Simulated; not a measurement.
# WO3K, LDA +U: a self-consistent calculation at fixed positions

Program: an electronic-structure code (development build), plane waves with its own PAW datasets. The cell is a known structure type with other elements put in, at an estimated volume. It was generated, and needn't be a real material.

## Input

Lengths are in Å, energies in eV and positions fractional. Keys for the starting density, mixing and convergence are left out.

```yaml
crystal:
  lattice:
    - [3.97531881, 0.0, 0.0]
    - [0.0, 3.97531881, 0.0]
    - [0.0, 0.0, 3.97531881]
  symmetry: { detect: false, time_reversal: true }
  atoms:
    - { symbol: W, position: [0.0, 0.0, 0.0], spin: 1.0 }
    - { symbol: O, position: [0.5, 0.0, 0.0] }
    - { symbol: O, position: [0.0, 0.5, 0.0] }
    - { symbol: O, position: [0.0, 0.0, 0.5] }
    - { symbol: K, position: [0.5, 0.5, 0.5] }
kpoints:
  mp_grid: { grid: [5, 5, 5], shift: [0.5, 0.5, 0.5] }
magnetization:
  spin_polarized: true
scf:
  occupations: { method: fermi_dirac }
hamiltonian:
  pseudopotentials: { kind: paw }
  xc: lda
  hubbard:
    projectors: all-electron-ortho-atomic
    sites: [{ species: W, l: d, u_eff: 3.1 }]
basis:
  ecutwfc: 420
```

## Result

- Free energy: -13292.0208 eV per cell, -2658.4042 eV per atom (its zero depends on the PAW datasets)
- Energy extrapolated to zero smearing: -13292.0113 eV per cell
- Valence electrons: 41
- k-points at the start of the run: 63
- Spin: collinear, with every site's spin moment under 0.01 μB

Electrons near each atom are the smooth valence density's integral over a sphere (radii in Å: W 1.40, O 0.95, K 1.40). The spheres may overlap, only waves up to 11 Å⁻¹ are summed, and the values aren't ionic charges.

| Atom | Electrons |
|---|---|
| W 1 | 13.01 |
| O 2 | 5.72 |
| O 3 | 5.72 |
| O 4 | 5.72 |
| K 5 | 7.94 |

Eigenvalues of the Hubbard occupation matrices (spin up; spin down):

- W 1 5d: 0.34 0.34 0.44 0.44 0.44; 0.34 0.34 0.44 0.44 0.44

Long-wave Fourier components of the smooth valence density, as its integral over the cell times exp(-iG·r), in electrons:

| h k l | d, Å | Re | Im |
|---|---|---|---|
| 0 0 1 | 3.975 | 8.04 | 0.00 |
| 0 1 0 | 3.975 | 8.04 | 0.00 |
| 1 0 0 | 3.975 | 8.04 | 0.00 |
| 0 1 1 | 2.811 | 7.08 | 0.00 |
| 0 1 -1 | 2.811 | 7.08 | 0.00 |
| 1 0 1 | 2.811 | 7.08 | 0.00 |
| 1 0 -1 | 2.811 | 7.08 | 0.00 |
| 1 1 0 | 2.811 | 7.08 | 0.00 |
| 1 -1 0 | 2.811 | 7.08 | 0.00 |
| 1 1 1 | 2.295 | -9.34 | 0.00 |
| 1 1 -1 | 2.295 | -9.34 | 0.00 |
| 1 -1 1 | 2.295 | -9.34 | 0.00 |
| 1 -1 -1 | 2.295 | -9.34 | 0.00 |
| 0 0 2 | 1.988 | 15.7 | 0.00 |

This state isn't known to be the ground state.
